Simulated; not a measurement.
# Ga8Eu2, PBE +U: a self-consistent calculation at fixed positions

Program: an electronic-structure code (development build), plane waves with its own PAW datasets. The cell matches entry 1524757 of the Crystallography Open Database, at 1.045 times its volume per atom.

## Input

Lengths are in Å, energies in eV and positions fractional. Keys for the starting density, mixing and convergence are left out.

```yaml
crystal:
  lattice:
    - [-4.48528934, 4.48528934, 10.87834881]
    - [2.24264467, -2.24264467, 5.4391744]
    - [2.24264467, 2.24264467, -5.4391744]
  atoms:
    - { symbol: Ga, position: [0.375, 0.25, 0.5] }
    - { symbol: Ga, position: [0.875, 0.25, 0.5] }
    - { symbol: Ga, position: [0.125, 0.75, 0.5] }
    - { symbol: Ga, position: [0.625, 0.75, 0.5] }
    - { symbol: Ga, position: [0.19, 0.38, 0.0] }
    - { symbol: Ga, position: [0.69, 0.38, 0.0] }
    - { symbol: Ga, position: [0.31, 0.62, 0.0] }
    - { symbol: Ga, position: [0.81, 0.62, 0.0] }
    - { symbol: Eu, position: [0.0, 0.0, 0.0], spin: 7.0 }
    - { symbol: Eu, position: [0.5, 0.0, 0.0], spin: -7.0 }
kpoints:
  mp_grid: { grid: [2, 4, 6], shift: [0.0, 0.5, 0.5] }
magnetization:
  spin_polarized: true
scf:
  occupations: { method: gaussian, width: 0.0167 }
hamiltonian:
  pseudopotentials: { kind: paw }
  xc: pbe
  hubbard:
    projectors: all-electron-ortho-atomic
    sites: [{ species: Eu, l: f, u_eff: 6.11 }]
basis:
  ecutwfc: 420
```

## Result

- Free energy: -47800.8484 eV per cell, -4780.0848 eV per atom (its zero depends on the PAW datasets)
- Energy extrapolated to zero smearing: -47800.8479 eV per cell
- Valence electrons: 138
- k-points at the start of the run: 24
- Spin: collinear
- Total spin moment of the cell: about 0.0 μB

Electrons near each atom are the smooth valence density's integral over a sphere (radii in Å: Ga 1.40, Eu 1.40). The spheres may overlap, only waves up to 11 Å⁻¹ are summed, and the values aren't ionic charges. The spin moments are the program's own, from other spheres that don't overlap.

| Atom | Electrons | Spin moment, μB |
|---|---|---|
| Ga 1 | 12.01 | 0.00 |
| Ga 2 | 12.01 | 0.00 |
| Ga 3 | 12.01 | 0.00 |
| Ga 4 | 12.01 | 0.00 |
| Ga 5 | 12.08 | 0.00 |
| Ga 6 | 12.08 | 0.00 |
| Ga 7 | 12.08 | 0.00 |
| Ga 8 | 12.08 | 0.00 |
| Eu 9 | 14.74 | 6.97 |
| Eu 10 | 14.74 | -6.97 |

Long-wave Fourier components of the smooth valence density, as its integral over the cell times exp(-iG·r), in electrons:

| h k l | d, Å | Re | Im |
|---|---|---|---|
| 2 1 -1 | 5.439 | -15.0 | 0.00 |
| 2 0 0 | 4.147 | -6.31 | 0.00 |
| 0 1 0 | 4.147 | -6.32 | 0.00 |
| 2 0 -1 | 4.147 | -6.33 | 0.00 |
| 0 1 -1 | 4.147 | -6.29 | 0.00 |
| 0 0 1 | 3.172 | 20.3 | 0.00 |
| 2 -1 0 | 3.172 | 20.3 | 0.00 |
| 4 1 -1 | 2.820 | 40.9 | 0.00 |
| 2 2 -1 | 2.820 | 40.9 | 0.00 |
| 4 1 -2 | 2.820 | 40.9 | 0.00 |
| 2 2 -2 | 2.820 | 40.9 | 0.00 |
| 2 1 0 | 2.740 | 54.6 | 0.00 |
| 4 0 -1 | 2.740 | 54.6 | 0.00 |
| 0 2 -1 | 2.740 | 54.6 | 0.00 |

This state isn't known to be the ground state.
